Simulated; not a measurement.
# Eu4Ge2S8, PBE: a self-consistent calculation at fixed positions

Program: an electronic-structure code (development build), plane waves with its own PAW datasets. The cell is disordered. It was generated, and needn't be a real material.

## Input

Lengths are in Å, energies in eV and positions fractional. Keys for the starting density, mixing and convergence are left out.

```yaml
crystal:
  lattice:
    - [7.801215, 0.201251, 0.415147]
    - [1.018877, 7.408626, 1.074167]
    - [0.522021, -0.421475, 6.647214]
  atoms:
    - { symbol: Eu, position: [0.622028, 0.61446, 0.884548] }
    - { symbol: Eu, position: [0.933874, 0.605267, 0.397063] }
    - { symbol: Eu, position: [0.421641, 0.523833, 0.419959] }
    - { symbol: Eu, position: [0.186567, 0.914526, 0.719672] }
    - { symbol: Ge, position: [0.221339, 0.534235, 0.999591] }
    - { symbol: Ge, position: [0.582094, 0.897188, 0.325284] }
    - { symbol: S, position: [0.833277, 0.099556, 0.30772] }
    - { symbol: S, position: [0.134036, 0.342334, 0.723154] }
    - { symbol: S, position: [0.532387, 0.089227, 0.981277] }
    - { symbol: S, position: [0.498367, 0.130688, 0.606245] }
    - { symbol: S, position: [0.789324, 0.939466, 0.659154] }
    - { symbol: S, position: [0.845906, 0.885786, 0.028492] }
    - { symbol: S, position: [0.08218, 0.236985, 0.10039] }
    - { symbol: S, position: [0.766791, 0.279418, 0.624304] }
kpoints:
  mp_grid: { grid: [3, 3, 3], shift: [0.0, 0.0, 0.0] }
magnetization:
  spin_polarized: false
scf:
  occupations: { method: fermi_dirac }
  lower_state_search: "off"
hamiltonian:
  pseudopotentials: { kind: paw }
  xc: pbe
basis:
  ecutwfc: 420
```

## Result

- Free energy: -50846.4691 eV per cell, -3631.8906 eV per atom (its zero depends on the PAW datasets)
- Energy extrapolated to zero smearing: -50844.6236 eV per cell
- Valence electrons: 144
- k-points at the start of the run: 14
- Spin: not polarised

Electrons near each atom are the smooth valence density's integral over a sphere (radii in Å: Eu 1.40, Ge 1.40, S 1.32). The spheres may overlap, only waves up to 11 Å⁻¹ are summed, and the values aren't ionic charges.

| Atom | Electrons |
|---|---|
| Eu 1 | 14.66 |
| Eu 2 | 14.65 |
| Eu 3 | 14.67 |
| Eu 4 | 14.62 |
| Ge 5 | 12.63 |
| Ge 6 | 12.66 |
| S 7 | 5.09 |
| S 8 | 5.10 |
| S 9 | 5.06 |
| S 10 | 5.20 |
| S 11 | 5.24 |
| S 12 | 5.17 |
| S 13 | 5.06 |
| S 14 | 5.16 |

Long-wave Fourier components of the smooth valence density, as its integral over the cell times exp(-iG·r), in electrons:

| h k l | d, Å | Re | Im |
|---|---|---|---|
| 1 0 0 | 7.652 | -8.36 | 2.83 |
| 0 1 0 | 7.430 | -9.80 | 20.5 |
| 0 0 1 | 6.609 | -8.17 | 4.89 |
| 1 1 0 | 5.808 | -5.68 | 8.53 |
| 1 0 1 | 5.317 | 12.8 | -5.40 |
| 0 1 1 | 5.119 | -0.20 | 6.84 |
| 1 -1 0 | 4.954 | 4.91 | 16.4 |
| 0 1 -1 | 4.775 | -6.07 | -7.51 |
| 1 0 -1 | 4.737 | -8.59 | -9.95 |
| 1 1 1 | 4.710 | 12.3 | 14.3 |
| 1 1 -1 | 4.083 | -14.9 | -17.7 |
| 1 -1 1 | 4.020 | 27.6 | 16.1 |
| 1 -1 -1 | 3.911 | -11.1 | 4.77 |
| 2 0 0 | 3.826 | 0.65 | -13.7 |

This state isn't known to be the ground state.
